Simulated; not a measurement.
# Y4Pd3RuPb2, r2SCAN: a self-consistent calculation at fixed positions

Program: an electronic-structure code (development build), plane waves with its own PAW datasets. The cell is a crystal's, with a point defect. It was generated, and needn't be a real material.

## Input

Lengths are in Å, energies in eV and positions fractional. Keys for the starting density, mixing and convergence are left out.

```yaml
crystal:
  lattice:
    - [7.6204, 0.060095, -0.029564]
    - [0.060095, 7.646301, 0.008121]
    - [-0.01407, 0.003865, 3.654319]
  atoms:
    - { symbol: "Y", position: [0.178942, 0.663254, 0.536727] }
    - { symbol: "Y", position: [0.321911, 0.170001, 0.514076] }
    - { symbol: "Y", position: [0.832818, 0.332179, 0.543399] }
    - { symbol: "Y", position: [0.66683, 0.815868, 0.534083] }
    - { symbol: Pd, position: [0.633267, 0.14293, 0.985864] }
    - { symbol: Pd, position: [0.879232, 0.635161, 0.002478] }
    - { symbol: Pd, position: [0.403791, 0.876853, 0.998736] }
    - { symbol: Ru, position: [0.106273, 0.390505, 0.997137] }
    - { symbol: Pb, position: [0.984703, 0.97941, 0.974456] }
    - { symbol: Pb, position: [0.493489, 0.512083, 0.985701] }
kpoints:
  mp_grid: { grid: [3, 3, 5], shift: [0.0, 0.0, 0.0] }
magnetization:
  spin_polarized: false
scf:
  occupations: { method: fermi_dirac, width: 0.0161 }
  lower_state_search: "off"
hamiltonian:
  pseudopotentials: { kind: paw }
  xc: r2scan
basis:
  ecutwfc: 500
```

## Result

- Free energy: -66134.8700 eV per cell, -6613.4870 eV per atom (its zero depends on the PAW datasets)
- Energy extrapolated to zero smearing: -66134.8663 eV per cell
- Valence electrons: 142
- k-points at the start of the run: 23
- Spin: not polarised

Electrons near each atom are the smooth valence density's integral over a sphere (radii in Å: Y 1.40, Pd 1.40, Ru 1.40, Pb 1.40). The spheres may overlap, only waves up to 11 Å⁻¹ are summed, and the values aren't ionic charges.

| Atom | Electrons |
|---|---|
| Y 1 | 8.99 |
| Y 2 | 8.87 |
| Y 3 | 9.03 |
| Y 4 | 9.01 |
| Pd 5 | 17.47 |
| Pd 6 | 17.61 |
| Pd 7 | 17.52 |
| Ru 8 | 15.31 |
| Pb 9 | 12.17 |
| Pb 10 | 12.19 |

Long-wave Fourier components of the smooth valence density, as its integral over the cell times exp(-iG·r), in electrons:

| h k l | d, Å | Re | Im |
|---|---|---|---|
| 0 1 0 | 7.646 | -1.38 | 4.59 |
| 1 0 0 | 7.620 | -1.34 | 5.34 |
| 1 1 0 | 5.440 | -15.3 | 1.81 |
| 1 -1 0 | 5.355 | -17.8 | 1.17 |
| 0 2 0 | 3.823 | 1.43 | -1.64 |
| 2 0 0 | 3.810 | 10.3 | 3.97 |
| 0 0 1 | 3.654 | 44.4 | 8.77 |
| 1 2 0 | 3.439 | 16.6 | -4.46 |
| 2 1 0 | 3.432 | -17.2 | 6.08 |
| 1 -2 0 | 3.396 | -11.3 | -5.82 |
| 2 -1 0 | 3.389 | 17.8 | -3.41 |
| 1 0 -1 | 3.305 | 0.07 | 4.99 |
| 0 1 1 | 3.300 | 1.28 | 3.88 |
| 0 1 -1 | 3.294 | 0.50 | 2.70 |

This state isn't known to be the ground state.
